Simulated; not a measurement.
# LaPt7, r2SCAN: a self-consistent calculation at fixed positions

Program: an electronic-structure code (development build), plane waves with its own PAW datasets. The cell is a known structure type with other elements put in, at an estimated volume. It was generated, and needn't be a real material.

## Input

Lengths are in Å, energies in eV and positions fractional. Keys for the starting density, mixing and convergence are left out.

```yaml
crystal:
  lattice:
    - [0.0, 4.084747, 4.084747]
    - [4.084747, 0.0, 4.084747]
    - [4.084747, 4.084747, 0.0]
  atoms:
    - { symbol: La, position: [0.5, 0.5, 0.5] }
    - { symbol: Pt, position: [0.0, 0.0, 0.0] }
    - { symbol: Pt, position: [0.5, 0.0, 0.0] }
    - { symbol: Pt, position: [0.5, 0.0, 0.5] }
    - { symbol: Pt, position: [0.0, 0.5, 0.5] }
    - { symbol: Pt, position: [0.0, 0.5, 0.0] }
    - { symbol: Pt, position: [0.5, 0.5, 0.0] }
    - { symbol: Pt, position: [0.0, 0.0, 0.5] }
kpoints:
  mp_grid: { grid: [4, 4, 4], shift: [0.0, 0.0, 0.0] }
magnetization:
  spin_polarized: false
scf:
  occupations: { method: fermi_dirac }
  lower_state_search: "off"
hamiltonian:
  pseudopotentials: { kind: paw }
  xc: r2scan
basis:
  ecutwfc: 500
```

## Result

- Free energy: -94025.4125 eV per cell, -11753.1766 eV per atom (its zero depends on the PAW datasets)
- Energy extrapolated to zero smearing: -94025.2614 eV per cell
- Valence electrons: 137
- k-points at the start of the run: 8
- Spin: not polarised

Electrons near each atom are the smooth valence density's integral over a sphere (radii in Å: La 1.40, Pt 1.40). The spheres may overlap, only waves up to 11 Å⁻¹ are summed, and the values aren't ionic charges.

| Atom | Electrons |
|---|---|
| La 1 | 8.59 |
| Pt 2 | 16.85 |
| Pt 3 | 17.00 |
| Pt 4 | 17.00 |
| Pt 5 | 17.00 |
| Pt 6 | 17.00 |
| Pt 7 | 17.00 |
| Pt 8 | 17.00 |

Long-wave Fourier components of the smooth valence density, as its integral over the cell times exp(-iG·r), in electrons:

| h k l | d, Å | Re | Im |
|---|---|---|---|
| 0 0 1 | 4.717 | 7.46 | 0.00 |
| 0 1 0 | 4.717 | 7.46 | 0.00 |
| 1 0 0 | 4.717 | 7.46 | 0.00 |
| 1 1 1 | 4.717 | 7.46 | 0.00 |
| 0 1 1 | 4.085 | -7.44 | 0.00 |
| 1 0 1 | 4.085 | -7.44 | 0.00 |
| 1 1 0 | 4.085 | -7.44 | 0.00 |
| 0 1 -1 | 2.888 | -6.76 | 0.00 |
| 1 0 -1 | 2.888 | -6.76 | 0.00 |
| 1 1 2 | 2.888 | -6.76 | 0.00 |
| 1 2 1 | 2.888 | -6.76 | 0.00 |
| 1 -1 0 | 2.888 | -6.76 | 0.00 |
| 2 1 1 | 2.888 | -6.76 | 0.00 |
| 0 1 2 | 2.463 | 6.12 | 0.00 |

This state isn't known to be the ground state.
